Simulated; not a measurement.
# O4Sr2Ru, PBE: a self-consistent calculation at fixed positions

Program: an electronic-structure code (development build), plane waves with its own PAW datasets. The cell matches entry 1526905 of the Crystallography Open Database, at 0.983 times its volume per atom.

## Input

Lengths are in Å, energies in eV and positions fractional. Keys for the starting density, mixing and convergence are left out.

```yaml
crystal:
  lattice:
    - [0.0, 3.864062, 0.0]
    - [3.864062, 0.0, 0.0]
    - [1.932031, 1.932031, -6.336527]
  atoms:
    - { symbol: O, position: [0.0, 0.5, 0.0] }
    - { symbol: O, position: [0.5, 0.0, 0.0] }
    - { symbol: Sr, position: [0.3538, 0.3538, 0.2924] }
    - { symbol: Sr, position: [0.6462, 0.6462, 0.7076] }
    - { symbol: Ru, position: [0.0, 0.0, 0.0] }
    - { symbol: O, position: [0.1625, 0.1625, 0.675] }
    - { symbol: O, position: [0.8375, 0.8375, 0.325] }
kpoints:
  mp_grid: { grid: [5, 5, 3], shift: [0.0, 0.0, 0.0] }
magnetization:
  spin_polarized: false
scf:
  occupations: { method: fermi_dirac }
  lower_state_search: "off"
hamiltonian:
  pseudopotentials: { kind: paw }
  xc: pbe
basis:
  ecutwfc: 420
```

## Result

- Free energy: -15241.6366 eV per cell, -2177.3767 eV per atom (its zero depends on the PAW datasets)
- Energy extrapolated to zero smearing: -15241.5683 eV per cell
- Valence electrons: 60
- k-points at the start of the run: 24
- Spin: not polarised

Electrons near each atom are the smooth valence density's integral over a sphere (radii in Å: O 0.95, Sr 1.40, Ru 1.40). The spheres may overlap, only waves up to 11 Å⁻¹ are summed, and the values aren't ionic charges.

| Atom | Electrons |
|---|---|
| O 1 | 5.78 |
| O 2 | 5.78 |
| Sr 3 | 8.11 |
| Sr 4 | 8.11 |
| Ru 5 | 15.94 |
| O 6 | 5.64 |
| O 7 | 5.64 |

Long-wave Fourier components of the smooth valence density, as its integral over the cell times exp(-iG·r), in electrons:

| h k l | d, Å | Re | Im |
|---|---|---|---|
| 0 0 1 | 6.337 | 15.8 | 0.00 |
| 0 1 0 | 3.696 | 9.36 | 0.00 |
| 0 1 1 | 3.696 | 9.36 | 0.00 |
| 1 0 0 | 3.696 | 9.36 | 0.00 |
| 1 0 1 | 3.696 | 9.36 | 0.00 |
| 0 0 2 | 3.168 | 5.04 | 0.00 |
| 0 1 2 | 2.851 | 8.36 | 0.00 |
| 0 1 -1 | 2.851 | 8.36 | 0.00 |
| 1 0 2 | 2.851 | 8.36 | 0.00 |
| 1 0 -1 | 2.851 | 8.36 | 0.00 |
| 1 1 1 | 2.732 | 17.1 | 0.00 |
| 1 -1 0 | 2.732 | 17.1 | 0.00 |
| 1 1 0 | 2.509 | -5.45 | 0.00 |
| 1 1 2 | 2.509 | -5.45 | 0.00 |

This state isn't known to be the ground state.
